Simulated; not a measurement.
# Rh2Sn2, r2SCAN: a self-consistent calculation at fixed positions

Program: an electronic-structure code (development build), plane waves with its own PAW datasets. The cell matches entry 9008915 of the Crystallography Open Database, at 1.046 times its volume per atom.

## Input

Lengths are in Å, energies in eV and positions fractional. Keys for the starting density, mixing and convergence are left out.

```yaml
crystal:
  lattice:
    - [4.40609003, 0.0, 0.0]
    - [-2.20304501, 3.81578564, 0.0]
    - [0.0, 0.0, 5.63959219]
  atoms:
    - { symbol: Rh, position: [0.0, 0.0, 0.0] }
    - { symbol: Rh, position: [0.0, 0.0, 0.5] }
    - { symbol: Sn, position: [0.33333, 0.66667, 0.25] }
    - { symbol: Sn, position: [0.66666, 0.33333, 0.75] }
kpoints:
  mp_grid: { grid: [5, 5, 3], shift: [0.0, 0.0, 0.0] }
magnetization:
  spin_polarized: false
scf:
  occupations: { method: gaussian, width: 0.0533 }
  lower_state_search: "off"
hamiltonian:
  pseudopotentials: { kind: paw }
  xc: r2scan
basis:
  ecutwfc: 500
```

## Result

- Free energy: -24908.1596 eV per cell, -6227.0399 eV per atom (its zero depends on the PAW datasets)
- Energy extrapolated to zero smearing: -24908.1558 eV per cell
- Valence electrons: 62
- k-points at the start of the run: 10
- Spin: not polarised

Electrons near each atom are the smooth valence density's integral over a sphere (radii in Å: Rh 1.40, Sn 1.40). The spheres may overlap, only waves up to 11 Å⁻¹ are summed, and the values aren't ionic charges.

| Atom | Electrons |
|---|---|
| Rh 1 | 16.10 |
| Rh 2 | 16.10 |
| Sn 3 | 12.08 |
| Sn 4 | 12.08 |

Long-wave Fourier components of the smooth valence density, as the integral over the cell of the density times exp(-iG·r), in electrons:

| h k l | d, Å | Re | Im |
|---|---|---|---|
| 0 1 0 | 3.816 | 15.7 | 0.00 |
| 1 0 0 | 3.816 | 15.7 | 0.00 |
| 1 -1 0 | 3.816 | 15.7 | 0.00 |
| 0 1 1 | 3.160 | 14.6 | 0.00 |
| 0 1 -1 | 3.160 | -14.6 | 0.00 |
| 1 0 1 | 3.160 | -14.6 | 0.00 |
| 1 0 -1 | 3.160 | 14.6 | 0.00 |
| 1 -1 1 | 3.160 | 14.6 | 0.00 |
| 1 -1 -1 | 3.160 | -14.6 | 0.00 |
| 0 0 2 | 2.820 | 4.85 | 0.00 |
| 0 1 2 | 2.268 | 22.1 | 0.00 |
| 0 1 -2 | 2.268 | 22.1 | 0.00 |
| 1 0 2 | 2.268 | 22.1 | 0.00 |
| 1 0 -2 | 2.268 | 22.1 | 0.00 |

This state isn't known to be the ground state.
